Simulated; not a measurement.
# Rb4S5Na, PBE: a self-consistent calculation at fixed positions

Program: an electronic-structure code (development build), plane waves with its own PAW datasets. The cell is a crystal's, with a point defect. It was generated, and needn't be a real material.

## Input

Lengths are in Å, energies in eV and positions fractional. Keys for the starting density, mixing and convergence are left out.

```yaml
crystal:
  lattice:
    - [3.78761, 5.383417, 0.005556]
    - [3.771893, -5.372372, -0.005007]
    - [-0.000567, -0.007669, -7.81693]
  atoms:
    - { symbol: Rb, position: [0.568177, 0.428619, 0.318001] }
    - { symbol: Rb, position: [0.396623, 0.594048, 0.806607] }
    - { symbol: Rb, position: [0.085383, 0.917328, 0.062026] }
    - { symbol: Rb, position: [0.916237, 0.126813, 0.567764] }
    - { symbol: S, position: [0.793903, 0.233662, 0.997441] }
    - { symbol: S, position: [0.226055, 0.805891, 0.500884] }
    - { symbol: Na, position: [0.072631, 0.368281, 0.199021] }
    - { symbol: S, position: [0.934315, 0.600671, 0.676933] }
    - { symbol: S, position: [0.626664, 0.946925, 0.189384] }
    - { symbol: S, position: [0.416207, 0.060257, 0.694763] }
kpoints:
  mp_grid: { grid: [3, 3, 3], shift: [0.0, 0.0, 0.5] }
magnetization:
  spin_polarized: false
scf:
  occupations: { method: fermi_dirac, width: 0.0268 }
  lower_state_search: "off"
hamiltonian:
  pseudopotentials: { kind: paw }
  xc: pbe
basis:
  ecutwfc: 420
```

## Result

- Free energy: -19071.1996 eV per cell, -1907.1200 eV per atom (its zero depends on the PAW datasets)
- Energy extrapolated to zero smearing: -19071.1915 eV per cell
- Valence electrons: 75
- k-points at the start of the run: 14
- Spin: not polarised

Electrons near each atom are the smooth valence density's integral over a sphere (radii in Å: Rb 1.40, S 1.32, Na 1.40). The spheres may overlap, only waves up to 11 Å⁻¹ are summed, and the values aren't ionic charges.

| Atom | Electrons |
|---|---|
| Rb 1 | 7.46 |
| Rb 2 | 7.47 |
| Rb 3 | 7.47 |
| Rb 4 | 7.47 |
| S 5 | 5.19 |
| S 6 | 5.16 |
| Na 7 | 8.43 |
| S 8 | 5.16 |
| S 9 | 5.17 |
| S 10 | 5.19 |

Long-wave Fourier components of the smooth valence density, as its integral over the cell times exp(-iG·r), in electrons:

| h k l | d, Å | Re | Im |
|---|---|---|---|
| 0 0 1 | 7.817 | 0.06 | -2.29 |
| 1 0 0 | 6.193 | 6.22 | -1.76 |
| 0 1 0 | 6.176 | 1.12 | -4.16 |
| 1 -1 0 | 5.378 | -6.78 | 5.39 |
| 1 0 -1 | 4.857 | -1.97 | 3.16 |
| 1 0 1 | 4.851 | 5.54 | -2.45 |
| 0 1 1 | 4.848 | -6.76 | 0.66 |
| 0 1 -1 | 4.844 | 8.08 | -2.55 |
| 1 -1 -1 | 4.435 | -2.21 | 6.61 |
| 1 -1 1 | 4.426 | 3.44 | 0.89 |
| 0 0 2 | 3.909 | -6.59 | -12.6 |
| 1 1 0 | 3.780 | 11.1 | -3.27 |
| 1 1 -1 | 3.403 | 0.30 | -2.62 |
| 1 1 1 | 3.403 | -1.63 | 3.69 |

This state isn't known to be the ground state.
